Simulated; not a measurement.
# Sr4Li4Sb4, r2SCAN: a self-consistent calculation at fixed positions

Program: an electronic-structure code (development build), plane waves with its own PAW datasets. The cell is strained, with displaced atoms. It was generated, and needn't be a real material.

## Input

Lengths are in Å, energies in eV and positions fractional. Keys for the starting density, mixing and convergence are left out.

```yaml
crystal:
  lattice:
    - [8.156396, 0.026003, -0.012723]
    - [0.01557, 4.877222, 0.00283]
    - [-0.013373, 0.004968, 8.477349]
  atoms:
    - { symbol: Sr, position: [0.008155, 0.235025, 0.294541] }
    - { symbol: Sr, position: [0.480871, 0.744639, 0.776917] }
    - { symbol: Sr, position: [0.514112, 0.159109, 0.209458] }
    - { symbol: Sr, position: [0.01049, 0.759804, 0.700321] }
    - { symbol: Li, position: [0.360968, 0.76827, 0.414678] }
    - { symbol: Li, position: [0.164389, 0.239216, 0.91632] }
    - { symbol: Li, position: [0.818059, 0.688693, 0.07003] }
    - { symbol: Li, position: [0.687398, 0.230644, 0.591564] }
    - { symbol: Sb, position: [0.285425, 0.21519, 0.599375] }
    - { symbol: Sb, position: [0.232136, 0.75557, 0.114639] }
    - { symbol: Sb, position: [0.800007, 0.252946, 0.910362] }
    - { symbol: Sb, position: [0.709833, 0.7777, 0.406549] }
kpoints:
  mp_grid: { grid: [3, 4, 2], shift: [0.5, 0.5, 0.5] }
magnetization:
  spin_polarized: false
scf:
  occupations: { method: cold, width: 0.0642 }
  lower_state_search: "off"
hamiltonian:
  pseudopotentials: { kind: paw }
  xc: r2scan
basis:
  ecutwfc: 500
```

## Result

- Free energy: -41049.9995 eV per cell, -3420.8333 eV per atom (its zero depends on the PAW datasets)
- Energy extrapolated to zero smearing: -41049.9995 eV per cell
- Valence electrons: 112
- k-points at the start of the run: 12
- Spin: not polarised

Electrons near each atom are the smooth valence density's integral over a sphere (radii in Å: Sr 1.40, Li 1.40, Sb 1.40). The spheres may overlap, only waves up to 11 Å⁻¹ are summed, and the values aren't ionic charges.

| Atom | Electrons |
|---|---|
| Sr 1 | 7.99 |
| Sr 2 | 8.01 |
| Sr 3 | 8.07 |
| Sr 4 | 8.00 |
| Li 5 | 2.72 |
| Li 6 | 2.59 |
| Li 7 | 2.66 |
| Li 8 | 2.62 |
| Sb 9 | 13.26 |
| Sb 10 | 13.23 |
| Sb 11 | 13.23 |
| Sb 12 | 13.28 |

Long-wave Fourier components of the smooth valence density, as the integral over the cell of the density times exp(-iG·r), in electrons:

| h k l | d, Å | Re | Im |
|---|---|---|---|
| 0 0 1 | 8.477 | -1.86 | -0.99 |
| 1 0 0 | 8.156 | -0.90 | -1.42 |
| 1 0 -1 | 5.887 | 5.32 | -0.91 |
| 1 0 1 | 5.868 | 6.78 | 2.37 |
| 0 1 0 | 4.877 | 9.47 | 1.05 |
| 0 0 2 | 4.239 | -3.37 | -2.53 |
| 0 1 1 | 4.230 | 2.97 | -5.34 |
| 0 1 -1 | 4.225 | -11.1 | 1.34 |
| 1 1 0 | 4.198 | -2.09 | -6.07 |
| 1 -1 0 | 4.174 | -5.48 | 2.72 |
| 2 0 0 | 4.078 | -19.8 | 2.77 |
| 1 0 -2 | 3.766 | 33.2 | 2.80 |
| 1 1 -1 | 3.763 | 26.2 | -4.24 |
| 1 1 1 | 3.761 | 27.8 | 0.22 |

This state isn't known to be the ground state.
